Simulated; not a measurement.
# CeSi2Fe2, PBE: a self-consistent calculation at fixed positions

Program: an electronic-structure code (development build), plane waves with its own PAW datasets. The cell is a known structure type with other elements put in, at an estimated volume. It was generated, and needn't be a real material.

## Input

Lengths are in Å, energies in eV and positions fractional. Keys for the starting density, mixing and convergence are left out.

```yaml
crystal:
  lattice:
    - [0.0, 4.016164, 0.0]
    - [4.016164, 0.0, 0.0]
    - [2.008082, 2.008082, -5.006971]
  atoms:
    - { symbol: Ce, position: [0.0, 0.0, 0.0] }
    - { symbol: Si, position: [0.3648, 0.3648, 0.2704] }
    - { symbol: Si, position: [0.6352, 0.6352, 0.7296] }
    - { symbol: Fe, position: [0.75, 0.25, 0.5] }
    - { symbol: Fe, position: [0.25, 0.75, 0.5] }
kpoints:
  mp_grid: { grid: [5, 5, 4], shift: [0.5, 0.5, 0.0] }
magnetization:
  spin_polarized: false
scf:
  occupations: { method: gaussian, width: 0.1237 }
  lower_state_search: "off"
hamiltonian:
  pseudopotentials: { kind: paw }
  xc: pbe
basis:
  ecutwfc: 420
```

## Result

- Free energy: -16811.3411 eV per cell, -3362.2682 eV per atom (its zero depends on the PAW datasets)
- Energy extrapolated to zero smearing: -16811.3127 eV per cell
- Valence electrons: 52
- k-points at the start of the run: 33
- Spin: not polarised

Electrons near each atom are the smooth valence density's integral over a sphere (radii in Å: Ce 1.40, Si 1.40, Fe 1.40). The spheres may overlap, only waves up to 11 Å⁻¹ are summed, and the values aren't ionic charges.

| Atom | Electrons |
|---|---|
| Ce 1 | 9.31 |
| Si 2 | 3.78 |
| Si 3 | 3.78 |
| Fe 4 | 16.05 |
| Fe 5 | 16.05 |

Long-wave Fourier components of the smooth valence density, as its integral over the cell times exp(-iG·r), in electrons:

| h k l | d, Å | Re | Im |
|---|---|---|---|
| 0 0 1 | 5.007 | -20.6 | 0.00 |
| 0 1 0 | 3.728 | 3.90 | 0.00 |
| 0 1 1 | 3.728 | 3.90 | 0.00 |
| 1 0 0 | 3.728 | 3.90 | 0.00 |
| 1 0 1 | 3.728 | 3.90 | 0.00 |
| 1 1 1 | 2.840 | -16.3 | 0.00 |
| 1 -1 0 | 2.840 | -16.3 | 0.00 |
| 0 1 2 | 2.567 | 4.35 | 0.00 |
| 0 1 -1 | 2.567 | 4.35 | 0.00 |
| 1 0 2 | 2.567 | 4.35 | 0.00 |
| 1 0 -1 | 2.567 | 4.35 | 0.00 |
| 0 0 2 | 2.503 | 22.2 | 0.00 |
| 1 1 0 | 2.470 | 22.9 | 0.00 |
| 1 1 2 | 2.470 | 22.9 | 0.00 |

This state isn't known to be the ground state.
